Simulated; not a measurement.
# Nb2S2C, PBE with spin-orbit coupling: a self-consistent calculation at fixed positions

Program: an electronic-structure code (development build), plane waves with its own PAW datasets. The cell is strained, with displaced atoms. It was generated, and needn't be a real material.

## Input

Lengths are in Å, energies in eV and positions fractional. Keys for the starting density, mixing and convergence are left out.

```yaml
crystal:
  lattice:
    - [1.586866, 2.772542, 0.009305]
    - [-1.594533, 2.776969, 0.029191]
    - [-0.049004, -1.792213, 8.221325]
  atoms:
    - { symbol: Nb, position: [0.466325, 0.337798, 0.120772], spin: 1, spin_axis: [-0.00582, -0.21299, 0.97704] }
    - { symbol: Nb, position: [0.634295, 0.640722, 0.871162], spin: 1, spin_axis: [-0.00582, -0.21299, 0.97704] }
    - { symbol: S, position: [0.196508, 0.277653, 0.660657] }
    - { symbol: S, position: [0.679775, 0.816796, 0.31386] }
    - { symbol: C, position: [0.084528, 0.945536, 0.004091] }
kpoints:
  mp_grid: { grid: [7, 6, 3], shift: [0.0, 0.0, 0.5] }
magnetization:
  noncollinear: true
  spin_orbit: true
scf:
  occupations: { method: fermi_dirac }
hamiltonian:
  pseudopotentials: { kind: paw_fr }
  xc: pbe
basis:
  ecutwfc: 420
```

## Result

- Free energy: -11163.6849 eV per cell, -2232.7370 eV per atom (its zero depends on the PAW datasets)
- Energy extrapolated to zero smearing: -11163.6639 eV per cell
- Valence electrons: 42
- k-points at the start of the run: 126
- Spin: spinor wavefunctions, with every site's spin moment under 0.01 μB

Electrons near each atom are the smooth valence density's integral over a sphere (radii in Å: Nb 1.40, S 1.32, C 1.06). The spheres may overlap, only waves up to 11 Å⁻¹ are summed, and the values aren't ionic charges.

| Atom | Electrons |
|---|---|
| Nb 1 | 12.29 |
| Nb 2 | 11.97 |
| S 3 | 5.35 |
| S 4 | 5.55 |
| C 5 | 4.40 |

Long-wave Fourier components of the smooth valence density, as its integral over the cell times exp(-iG·r), in electrons:

| h k l | d, Å | Re | Im |
|---|---|---|---|
| 0 0 1 | 8.233 | 15.4 | -0.06 |
| 0 0 2 | 4.117 | -1.21 | -0.89 |
| 1 1 -1 | 2.753 | -3.59 | 1.79 |
| 0 1 0 | 2.751 | -4.52 | 0.12 |
| 0 0 3 | 2.744 | -2.10 | 0.20 |
| 1 0 0 | 2.739 | -8.42 | 2.10 |
| 1 1 0 | 2.715 | -1.10 | -1.07 |
| 1 0 -1 | 2.693 | -4.59 | -1.21 |
| 0 1 -1 | 2.686 | 0.24 | 2.32 |
| 0 1 1 | 2.539 | -5.91 | -1.06 |
| 1 1 -2 | 2.518 | -6.08 | 2.80 |
| 1 0 1 | 2.514 | -5.44 | 3.50 |
| 1 1 1 | 2.434 | 11.3 | -1.87 |
| 1 0 -2 | 2.411 | 9.01 | -2.17 |

This state isn't known to be the ground state.
